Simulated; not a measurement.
# Sc9S9, LDA: a self-consistent calculation at fixed positions

Program: an electronic-structure code (development build), plane waves with its own PAW datasets. The cell is a slab in vacuum. It was generated, and needn't be a real material.

## Input

Lengths are in Å, energies in eV and positions fractional. Keys for the starting density, mixing and convergence are left out.

```yaml
crystal:
  lattice:
    - [3.664877, 0.0, 0.0]
    - [0.030575, 3.596396, 0.0]
    - [0.0, 0.0, 37.35247092]
  atoms:
    - { symbol: Sc, position: [0.736494, 0.242996, 0.22500579] }
    - { symbol: Sc, position: [0.252192, 0.745514, 0.29266966] }
    - { symbol: Sc, position: [0.743888, 0.237234, 0.36519263] }
    - { symbol: Sc, position: [0.231008, 0.720883, 0.43028962] }
    - { symbol: Sc, position: [0.743247, 0.205632, 0.50137888] }
    - { symbol: Sc, position: [0.214025, 0.711265, 0.57048338] }
    - { symbol: Sc, position: [0.711148, 0.192918, 0.63908348] }
    - { symbol: Sc, position: [0.205838, 0.688449, 0.71095092] }
    - { symbol: Sc, position: [0.715712, 0.158829, 0.77693751] }
    - { symbol: S, position: [0.251265, 0.75977, 0.22306249] }
    - { symbol: S, position: [0.72984, 0.24648, 0.29342107] }
    - { symbol: S, position: [0.258281, 0.727276, 0.36195294] }
    - { symbol: S, position: [0.759969, 0.206499, 0.43126645] }
    - { symbol: S, position: [0.241759, 0.702273, 0.49993307] }
    - { symbol: S, position: [0.742312, 0.195335, 0.57095927] }
    - { symbol: S, position: [0.223327, 0.689361, 0.63953433] }
    - { symbol: S, position: [0.716129, 0.177784, 0.70744003] }
    - { symbol: S, position: [0.213842, 0.671405, 0.77545542] }
kpoints:
  mp_grid: { grid: [5, 5, 1], shift: [0.0, 0.0, 0.0] }
magnetization:
  spin_polarized: false
scf:
  occupations: { method: fermi_dirac }
hamiltonian:
  pseudopotentials: { kind: paw }
  xc: lda
basis:
  ecutwfc: 420
```

## Result

- Free energy: -26662.5784 eV per cell, -1481.2544 eV per atom (its zero depends on the PAW datasets)
- Energy extrapolated to zero smearing: -26662.3991 eV per cell
- Valence electrons: 153
- k-points at the start of the run: 13
- Spin: not polarised

Electrons near each atom are the smooth valence density's integral over a sphere (radii in Å: Sc 1.40, S 1.32). The spheres may overlap, only waves up to 11 Å⁻¹ are summed, and the values aren't ionic charges.

| Atom | Electrons |
|---|---|
| Sc 1 | 9.70 |
| Sc 2 | 9.79 |
| Sc 3 | 9.81 |
| Sc 4 | 9.82 |
| Sc 5 | 9.77 |
| Sc 6 | 9.80 |
| Sc 7 | 9.80 |
| Sc 8 | 9.85 |
| Sc 9 | 9.70 |
| S 10 | 5.48 |
| S 11 | 5.54 |
| S 12 | 5.56 |
| S 13 | 5.59 |
| S 14 | 5.54 |
| S 15 | 5.57 |
| S 16 | 5.54 |
| S 17 | 5.55 |
| S 18 | 5.53 |

Long-wave Fourier components of the smooth valence density, as its integral over the cell times exp(-iG·r), in electrons:

| h k l | d, Å | Re | Im |
|---|---|---|---|
| 0 0 1 | 37.352 | -72.7 | 0.50 |
| 0 0 2 | 18.676 | -27.8 | 0.38 |
| 0 0 3 | 12.451 | 11.1 | -0.96 |
| 0 0 4 | 9.338 | 20.8 | 0.23 |
| 0 0 5 | 7.471 | 7.03 | 0.41 |
| 0 0 6 | 6.225 | -13.9 | -0.41 |
| 0 0 7 | 5.336 | -11.4 | 0.56 |
| 0 0 8 | 4.669 | 3.70 | -0.91 |
| 0 0 9 | 4.150 | 9.51 | 1.04 |
| 0 0 10 | 3.735 | 8.93 | -0.36 |
| 1 0 0 | 3.665 | 0.13 | 3.74 |
| 1 0 1 | 3.647 | -1.75 | 2.20 |
| 1 0 -1 | 3.647 | -1.31 | -0.39 |
| 0 1 0 | 3.596 | 2.81 | -2.70 |

This state isn't known to be the ground state.
